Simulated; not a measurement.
# Fe2Se2, LDA +U: a self-consistent calculation at fixed positions

Program: an electronic-structure code (development build), plane waves with its own PAW datasets. The cell is a known structure type with other elements put in, at an estimated volume. It was generated, and needn't be a real material.

## Input

Lengths are in Å, energies in eV and positions fractional. Keys for the starting density, mixing and convergence are left out.

```yaml
crystal:
  lattice:
    - [5.3242449, 2.66212245, 2.66212245]
    - [2.66212245, 5.3242449, 2.66212245]
    - [2.66212245, 2.66212245, 5.3242449]
  atoms:
    - { symbol: Fe, position: [0.0, 0.0, 0.0], spin: 4.0 }
    - { symbol: Fe, position: [0.5, 0.5, 0.5], spin: 4.0 }
    - { symbol: Se, position: [0.25, 0.25, 0.25] }
    - { symbol: Se, position: [0.75, 0.75, 0.75] }
kpoints:
  mp_grid: { grid: [6, 6, 6], shift: [0.0, 0.0, 0.0] }
magnetization:
  spin_polarized: true
scf:
  occupations: { method: fermi_dirac, width: 0.0603 }
hamiltonian:
  pseudopotentials: { kind: paw }
  xc: lda
  hubbard:
    projectors: all-electron-ortho-atomic
    sites: [{ species: Fe, l: d, u_eff: 2.24 }]
basis:
  ecutwfc: 420
```

## Result

- Free energy: -19603.4597 eV per cell, -4900.8649 eV per atom (its zero depends on the PAW datasets)
- Energy extrapolated to zero smearing: -19603.4595 eV per cell
- Valence electrons: 64
- k-points at the start of the run: 112 (the crystal's symmetry wasn't imposed)
- Spin: collinear
- Total spin moment of the cell: about 0.0 μB

Electrons near each atom are the smooth valence density's integral over a sphere (radii in Å: Fe 1.40, Se 1.40). The spheres may overlap, only waves up to 11 Å⁻¹ are summed, and the values aren't ionic charges. The spin moments are the program's own, from other spheres that don't overlap.

| Atom | Electrons | Spin moment, μB |
|---|---|---|
| Fe 1 | 15.14 | -3.30 |
| Fe 2 | 15.14 | 3.30 |
| Se 3 | 15.15 | 0.00 |
| Se 4 | 15.15 | 0.00 |

Long-wave Fourier components of the smooth valence density, as the integral over the cell of the density times exp(-iG·r), in electrons:

| h k l | d, Å | Re | Im |
|---|---|---|---|
| 0 1 0 | 3.211 | 0.08 | 0.00 |
| 1 0 0 | 3.211 | -0.08 | 0.00 |
| 0 1 1 | 3.074 | 0.80 | 0.00 |
| 1 0 1 | 3.074 | 0.80 | 0.00 |
| 1 1 0 | 3.074 | 0.89 | 0.00 |
| 2 2 2 | 3.074 | 0.78 | 0.00 |
| 1 1 2 | 2.662 | 41.1 | 0.00 |
| 1 2 1 | 2.662 | 41.1 | 0.00 |
| 2 1 1 | 2.662 | 41.1 | 0.00 |
| 1 2 2 | 2.443 | -0.11 | 0.00 |
| 2 1 2 | 2.443 | 0.11 | 0.00 |
| 2 3 2 | 2.049 | 0.07 | 0.00 |
| 3 2 2 | 2.049 | -0.07 | 0.00 |
| 3 3 2 | 1.882 | 30.6 | 0.00 |

This state isn't known to be the ground state.
